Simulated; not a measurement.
# Hf2Si2Se2, PBE: a self-consistent calculation at fixed positions

Program: an electronic-structure code (development build), plane waves with its own PAW datasets. The cell matches entry 1538433 of the Crystallography Open Database, at 1.005 times its volume per atom.

## Input

Lengths are in Å, energies in eV and positions fractional. Keys for the starting density, mixing and convergence are left out.

```yaml
crystal:
  lattice:
    - [3.635734, 0.0, 0.0]
    - [0.0, 3.635734, 0.0]
    - [0.0, 0.0, 8.333142]
  atoms:
    - { symbol: Hf, position: [0.0, 0.5, 0.259] }
    - { symbol: Hf, position: [0.5, 0.0, 0.741] }
    - { symbol: Si, position: [0.0, 0.0, 0.0] }
    - { symbol: Si, position: [0.5, 0.5, 0.0] }
    - { symbol: Se, position: [0.0, 0.5, 0.615] }
    - { symbol: Se, position: [0.5, 0.0, 0.385] }
kpoints:
  mp_grid: { grid: [5, 5, 2], shift: [0.0, 0.0, 0.5] }
magnetization:
  spin_polarized: false
scf:
  occupations: { method: fermi_dirac }
  lower_state_search: "off"
hamiltonian:
  pseudopotentials: { kind: paw }
  xc: pbe
basis:
  ecutwfc: 420
```

## Result

- Free energy: -43658.3743 eV per cell, -7276.3957 eV per atom (its zero depends on the PAW datasets)
- Energy extrapolated to zero smearing: -43658.3444 eV per cell
- Valence electrons: 92
- k-points at the start of the run: 6
- Spin: not polarised

Electrons near each atom are the smooth valence density's integral over a sphere (radii in Å: Hf 1.40, Si 1.40, Se 1.40). The spheres may overlap, only waves up to 11 Å⁻¹ are summed, and the values aren't ionic charges.

| Atom | Electrons |
|---|---|
| Hf 1 | 23.97 |
| Hf 2 | 23.97 |
| Si 3 | 3.51 |
| Si 4 | 3.51 |
| Se 5 | 15.22 |
| Se 6 | 15.22 |

Long-wave Fourier components of the smooth valence density, as its integral over the cell times exp(-iG·r), in electrons:

| h k l | d, Å | Re | Im |
|---|---|---|---|
| 0 0 1 | 8.333 | -18.5 | 0.00 |
| 0 0 2 | 4.167 | -33.6 | 0.00 |
| 0 1 1 | 3.332 | 0.00 | 21.6 |
| 0 1 -1 | 3.332 | 0.00 | -21.6 |
| 1 0 1 | 3.332 | 0.00 | -21.6 |
| 1 0 -1 | 3.332 | 0.00 | 21.6 |
| 0 0 3 | 2.778 | 18.6 | 0.00 |
| 0 1 2 | 2.739 | 0.00 | 16.7 |
| 0 1 -2 | 2.739 | 0.00 | -16.7 |
| 1 0 2 | 2.739 | 0.00 | -16.7 |
| 1 0 -2 | 2.739 | 0.00 | 16.7 |
| 1 1 0 | 2.571 | -49.3 | 0.00 |
| 1 -1 0 | 2.571 | -49.3 | 0.00 |
| 1 1 1 | 2.457 | 16.8 | 0.00 |

This state isn't known to be the ground state.
